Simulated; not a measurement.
# Li2Te, r2SCAN: a self-consistent calculation at fixed positions

Program: an electronic-structure code (development build), plane waves with its own PAW datasets. The cell is a known structure type with other elements put in, at an estimated volume. It was generated, and needn't be a real material.

## Input

Lengths are in Å, energies in eV and positions fractional. Keys for the starting density, mixing and convergence are left out.

```yaml
crystal:
  lattice:
    - [0.0, 3.164844, 3.164844]
    - [3.164844, 0.0, 3.164844]
    - [3.164844, 3.164844, 0.0]
  atoms:
    - { symbol: Li, position: [0.25, 0.25, 0.25] }
    - { symbol: Li, position: [0.75, 0.75, 0.75] }
    - { symbol: Te, position: [0.0, 0.0, 0.0] }
kpoints:
  mp_grid: { grid: [5, 5, 5], shift: [0.0, 0.0, 0.0] }
magnetization:
  spin_polarized: false
scf:
  occupations: { method: fermi_dirac, width: 0.1077 }
  lower_state_search: "off"
hamiltonian:
  pseudopotentials: { kind: paw }
  xc: r2scan
basis:
  ecutwfc: 500
```

## Result

- Free energy: -7408.6302 eV per cell, -2469.5434 eV per atom (its zero depends on the PAW datasets)
- Energy extrapolated to zero smearing: -7408.6302 eV per cell
- Valence electrons: 22
- k-points at the start of the run: 10
- Spin: not polarised

Electrons near each atom are the smooth valence density's integral over a sphere (radii in Å: Li 1.40, Te 1.40). The spheres may overlap, only waves up to 11 Å⁻¹ are summed, and the values aren't ionic charges.

| Atom | Electrons |
|---|---|
| Li 1 | 2.73 |
| Li 2 | 2.73 |
| Te 3 | 14.31 |

Long-wave Fourier components of the smooth valence density, as its integral over the cell times exp(-iG·r), in electrons:

| h k l | d, Å | Re | Im |
|---|---|---|---|
| 0 1 0 | 3.654 | 11.0 | 0.00 |
| 1 0 0 | 3.654 | 11.0 | 0.00 |
| 0 0 1 | 3.654 | 11.0 | 0.00 |
| 1 1 1 | 3.654 | 11.0 | 0.00 |
| 1 1 0 | 3.165 | 6.12 | 0.00 |
| 0 1 1 | 3.165 | 6.12 | 0.00 |
| 1 0 1 | 3.165 | 6.12 | 0.00 |
| 0 1 -1 | 2.238 | 10.0 | 0.00 |
| 1 0 -1 | 2.238 | 10.0 | 0.00 |
| 1 -1 0 | 2.238 | 10.0 | 0.00 |
| 1 2 1 | 2.238 | 10.0 | 0.00 |
| 2 1 1 | 2.238 | 10.0 | 0.00 |
| 1 1 2 | 2.238 | 10.0 | 0.00 |
| 0 2 1 | 1.909 | 5.51 | 0.00 |

This state isn't known to be the ground state.
